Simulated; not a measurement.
# Pt6Y2, r2SCAN: a self-consistent calculation at fixed positions

Program: an electronic-structure code (development build), plane waves with its own PAW datasets. The cell is a known structure type with other elements put in, then strained and with its atoms displaced. It was generated, and needn't be a real material.

## Input

Lengths are in Å, energies in eV and positions fractional. Keys for the starting density, mixing and convergence are left out.

```yaml
crystal:
  lattice:
    - [3.068594, 4.934401, 0.000598]
    - [3.115581, -4.964866, -0.116585]
    - [0.079646, -0.052174, -4.187445]
  atoms:
    - { symbol: Pt, position: [0.831721, 0.183952, 0.772351] }
    - { symbol: Pt, position: [0.150635, 0.805176, 0.292619] }
    - { symbol: "Y", position: [0.333676, 0.610583, 0.766998] }
    - { symbol: "Y", position: [0.6258, 0.358262, 0.227412] }
    - { symbol: Pt, position: [0.295053, 0.134419, 0.769117] }
    - { symbol: Pt, position: [0.68022, 0.8753, 0.226533] }
    - { symbol: Pt, position: [0.129183, 0.313945, 0.247854] }
    - { symbol: Pt, position: [0.878472, 0.693017, 0.745069] }
kpoints:
  mp_grid: { grid: [4, 4, 4], shift: [0.0, 0.5, 0.5] }
magnetization:
  spin_polarized: false
scf:
  occupations: { method: fermi_dirac, width: 0.0871 }
  lower_state_search: "off"
hamiltonian:
  pseudopotentials: { kind: paw }
  xc: r2scan
basis:
  ecutwfc: 500
```

## Result

- Free energy: -82944.7485 eV per cell, -10368.0936 eV per atom (its zero depends on the PAW datasets)
- Energy extrapolated to zero smearing: -82944.7035 eV per cell
- Valence electrons: 130
- k-points at the start of the run: 32
- Spin: not polarised

Electrons near each atom are the smooth valence density's integral over a sphere (radii in Å: Pt 1.40, Y 1.40). The spheres may overlap, only waves up to 11 Å⁻¹ are summed, and the values aren't ionic charges.

| Atom | Electrons |
|---|---|
| Pt 1 | 17.34 |
| Pt 2 | 17.36 |
| Y 3 | 9.37 |
| Y 4 | 9.27 |
| Pt 5 | 17.32 |
| Pt 6 | 17.26 |
| Pt 7 | 17.42 |
| Pt 8 | 17.41 |

Long-wave Fourier components of the smooth valence density, as its integral over the cell times exp(-iG·r), in electrons:

| h k l | d, Å | Re | Im |
|---|---|---|---|
| 0 1 0 | 5.264 | 9.06 | -1.15 |
| 1 0 0 | 5.221 | 16.8 | -1.73 |
| 1 -1 0 | 4.948 | 5.11 | 0.96 |
| 0 0 1 | 4.184 | 3.54 | 0.44 |
| 0 1 1 | 3.349 | 9.26 | -5.13 |
| 1 0 1 | 3.296 | -8.43 | 6.22 |
| 1 0 -1 | 3.235 | 2.06 | 1.54 |
| 1 -1 -1 | 3.234 | -10.4 | 3.26 |
| 0 1 -1 | 3.206 | -7.43 | -4.91 |
| 1 -1 1 | 3.158 | 13.9 | 5.74 |
| 1 1 0 | 3.090 | -8.83 | 4.42 |
| 1 -2 0 | 2.921 | -13.5 | 2.11 |
| 2 -1 0 | 2.900 | -13.2 | -4.65 |
| 0 2 0 | 2.632 | -28.7 | -0.27 |

This state isn't known to be the ground state.
